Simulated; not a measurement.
# TiYS2, PBE: a self-consistent calculation at fixed positions

Program: an electronic-structure code (development build), plane waves with its own PAW datasets. The cell is a known structure type with other elements put in, at an estimated volume. It was generated, and needn't be a real material.

## Input

Lengths are in Å, energies in eV and positions fractional. Keys for the starting density, mixing and convergence are left out.

```yaml
crystal:
  lattice:
    - [1.77721, 3.078215, 0.0]
    - [-1.77721, 3.078215, 0.0]
    - [-1.77721, 1.026068, 7.028918]
  atoms:
    - { symbol: Ti, position: [0.0, 0.0, 0.0] }
    - { symbol: "Y", position: [0.5, 0.0, 0.5] }
    - { symbol: S, position: [0.274, 0.452, 0.822] }
    - { symbol: S, position: [0.726, 0.548, 0.178] }
kpoints:
  mp_grid: { grid: [6, 6, 3], shift: [0.0, 0.5, 0.0] }
magnetization:
  spin_polarized: false
scf:
  occupations: { method: gaussian, width: 0.0371 }
  lower_state_search: "off"
hamiltonian:
  pseudopotentials: { kind: paw }
  xc: pbe
basis:
  ecutwfc: 420
```

## Result

- Free energy: -8157.6975 eV per cell, -2039.4244 eV per atom (its zero depends on the PAW datasets)
- Energy extrapolated to zero smearing: -8157.6963 eV per cell
- Valence electrons: 35
- k-points at the start of the run: 33
- Spin: not polarised

Electrons near each atom are the smooth valence density's integral over a sphere (radii in Å: Ti 1.40, Y 1.40, S 1.32). The spheres may overlap, only waves up to 11 Å⁻¹ are summed, and the values aren't ionic charges.

| Atom | Electrons |
|---|---|
| Ti 1 | 11.25 |
| Y 2 | 8.83 |
| S 3 | 5.54 |
| S 4 | 5.54 |

Long-wave Fourier components of the smooth valence density, as its integral over the cell times exp(-iG·r), in electrons:

| h k l | d, Å | Re | Im |
|---|---|---|---|
| 0 0 1 | 7.029 | 5.98 | 0.00 |
| 0 0 2 | 3.514 | 10.3 | 0.00 |
| 1 1 0 | 3.046 | 1.35 | 0.00 |
| 0 1 1 | 3.046 | 1.36 | 0.00 |
| 1 0 0 | 3.046 | 1.35 | 0.00 |
| 0 1 0 | 2.955 | 7.35 | 0.00 |
| 1 0 -1 | 2.955 | 7.35 | 0.00 |
| 1 1 1 | 2.955 | 7.35 | 0.00 |
| 0 1 2 | 2.658 | 14.5 | 0.00 |
| 1 1 -1 | 2.658 | 14.5 | 0.00 |
| 1 0 1 | 2.658 | 14.5 | 0.00 |
| 0 1 -1 | 2.486 | -0.37 | 0.00 |
| 1 0 -2 | 2.486 | -0.37 | 0.00 |
| 1 1 2 | 2.486 | -0.37 | 0.00 |

This state isn't known to be the ground state.
